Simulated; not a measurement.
# Cl2Y2, r2SCAN: a self-consistent calculation at fixed positions

Program: an electronic-structure code (development build), plane waves with its own PAW datasets. The cell is a known structure type with other elements put in, then strained and with its atoms displaced. It was generated, and needn't be a real material.

## Input

Lengths are in Å, energies in eV and positions fractional. Keys for the starting density, mixing and convergence are left out.

```yaml
crystal:
  lattice:
    - [3.704576, 0.02801, 0.00523]
    - [-1.828031, 3.14766, -0.052833]
    - [-0.003382, -2.24956, 9.222181]
  atoms:
    - { symbol: Cl, position: [0.37491, 0.756768, 0.171446] }
    - { symbol: Cl, position: [0.584485, 0.213137, 0.851908] }
    - { symbol: "Y", position: [0.243595, 0.371785, 0.64368] }
    - { symbol: "Y", position: [0.766607, 0.559401, 0.345257] }
kpoints:
  mp_grid: { grid: [6, 6, 2], shift: [0.5, 0.0, 0.5] }
magnetization:
  spin_polarized: false
scf:
  occupations: { method: fermi_dirac }
  lower_state_search: "off"
hamiltonian:
  pseudopotentials: { kind: paw }
  xc: r2scan
basis:
  ecutwfc: 500
```

## Result

- Free energy: -9893.0940 eV per cell, -2473.2735 eV per atom (its zero depends on the PAW datasets)
- Energy extrapolated to zero smearing: -9893.0163 eV per cell
- Valence electrons: 36
- k-points at the start of the run: 36
- Spin: not polarised

Electrons near each atom are the smooth valence density's integral over a sphere (radii in Å: Cl 1.28, Y 1.40). The spheres may overlap, only waves up to 11 Å⁻¹ are summed, and the values aren't ionic charges.

| Atom | Electrons |
|---|---|
| Cl 1 | 6.33 |
| Cl 2 | 6.25 |
| Y 3 | 8.80 |
| Y 4 | 8.89 |

Long-wave Fourier components of the smooth valence density, as its integral over the cell times exp(-iG·r), in electrons:

| h k l | d, Å | Re | Im |
|---|---|---|---|
| 0 0 1 | 9.185 | -4.81 | -0.90 |
| 0 0 2 | 4.593 | -8.60 | 0.44 |
| 1 0 0 | 3.191 | -5.21 | -0.79 |
| 0 1 -1 | 3.151 | -5.14 | -0.88 |
| 1 -1 0 | 3.147 | -0.11 | -1.52 |
| 1 0 -1 | 3.142 | -8.51 | 0.75 |
| 1 -1 1 | 3.106 | -8.88 | 2.21 |
| 0 0 3 | 3.062 | 2.95 | 2.65 |
| 0 1 0 | 3.059 | -7.61 | -1.79 |
| 0 1 -2 | 2.907 | 1.45 | -0.38 |
| 1 0 1 | 2.901 | 1.33 | -0.35 |
| 1 -1 -1 | 2.863 | -2.45 | -1.84 |
| 1 0 -2 | 2.795 | 14.3 | 0.62 |
| 1 -1 2 | 2.773 | 12.1 | -1.75 |

This state isn't known to be the ground state.
